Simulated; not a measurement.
# YbP2Co2, LDA +U: a self-consistent calculation at fixed positions

Program: an electronic-structure code (development build), plane waves with its own PAW datasets. The cell is a known structure type with other elements put in, at an estimated volume. It was generated, and needn't be a real material.

## Input

Lengths are in Å, energies in eV and positions fractional. Keys for the starting density, mixing and convergence are left out.

```yaml
crystal:
  lattice:
    - [0.0, 3.86337442, 0.0]
    - [3.86337442, 0.0, 0.0]
    - [1.93168771, 1.93168771, -4.69908081]
  atoms:
    - { symbol: Yb, position: [0.0, 0.0, 0.0] }
    - { symbol: P, position: [0.375, 0.375, 0.25] }
    - { symbol: P, position: [0.625, 0.625, 0.75] }
    - { symbol: Co, position: [0.75, 0.25, 0.5] }
    - { symbol: Co, position: [0.25, 0.75, 0.5] }
kpoints:
  mp_grid: { grid: [5, 5, 4], shift: [0.0, 0.0, 0.5] }
magnetization:
  spin_polarized: false
scf:
  occupations: { method: gaussian, width: 0.0182 }
hamiltonian:
  pseudopotentials: { kind: paw }
  xc: lda
  hubbard:
    projectors: all-electron-ortho-atomic
    sites:
      - { species: Co, l: d, u_eff: 3.41 }
      - { species: Yb, l: f, u_eff: 5.04 }
basis:
  ecutwfc: 420
```

## Result

- Free energy: -25137.5891 eV per cell, -5027.5178 eV per atom (its zero depends on the PAW datasets)
- Energy extrapolated to zero smearing: -25137.5886 eV per cell
- Valence electrons: 68
- k-points at the start of the run: 30
- Spin: not polarised

Electrons near each atom are the smooth valence density's integral over a sphere (radii in Å: Yb 1.40, P 1.39, Co 1.39). The spheres may overlap, only waves up to 11 Å⁻¹ are summed, and the values aren't ionic charges.

| Atom | Electrons |
|---|---|
| Yb 1 | 22.29 |
| P 2 | 4.99 |
| P 3 | 4.99 |
| Co 4 | 17.29 |
| Co 5 | 17.29 |

Eigenvalues of the Hubbard occupation matrices (for one spin):

- Yb 1 4f: 0.98 0.99 0.99 0.99 0.99 1.00 1.00
- Co 4 3d: 0.71 0.81 0.84 0.84 0.86
- Co 5 3d: 0.71 0.81 0.84 0.84 0.86

Long-wave Fourier components of the smooth valence density, as its integral over the cell times exp(-iG·r), in electrons:

| h k l | d, Å | Re | Im |
|---|---|---|---|
| 0 0 1 | 4.699 | -9.72 | 0.00 |
| 0 1 0 | 3.573 | 14.7 | 0.00 |
| 0 1 1 | 3.573 | 14.7 | 0.00 |
| 1 0 0 | 3.573 | 14.7 | 0.00 |
| 1 0 1 | 3.573 | 14.7 | 0.00 |
| 1 1 1 | 2.732 | -5.80 | 0.00 |
| 1 -1 0 | 2.732 | -5.79 | 0.00 |
| 0 1 2 | 2.433 | 15.7 | 0.00 |
| 0 1 -1 | 2.433 | 15.7 | 0.00 |
| 1 0 2 | 2.433 | 15.7 | 0.00 |
| 1 0 -1 | 2.433 | 15.7 | 0.00 |
| 1 1 0 | 2.362 | 35.9 | 0.00 |
| 1 1 2 | 2.362 | 35.9 | 0.00 |
| 1 -1 1 | 2.362 | 35.9 | 0.00 |

This state isn't known to be the ground state.
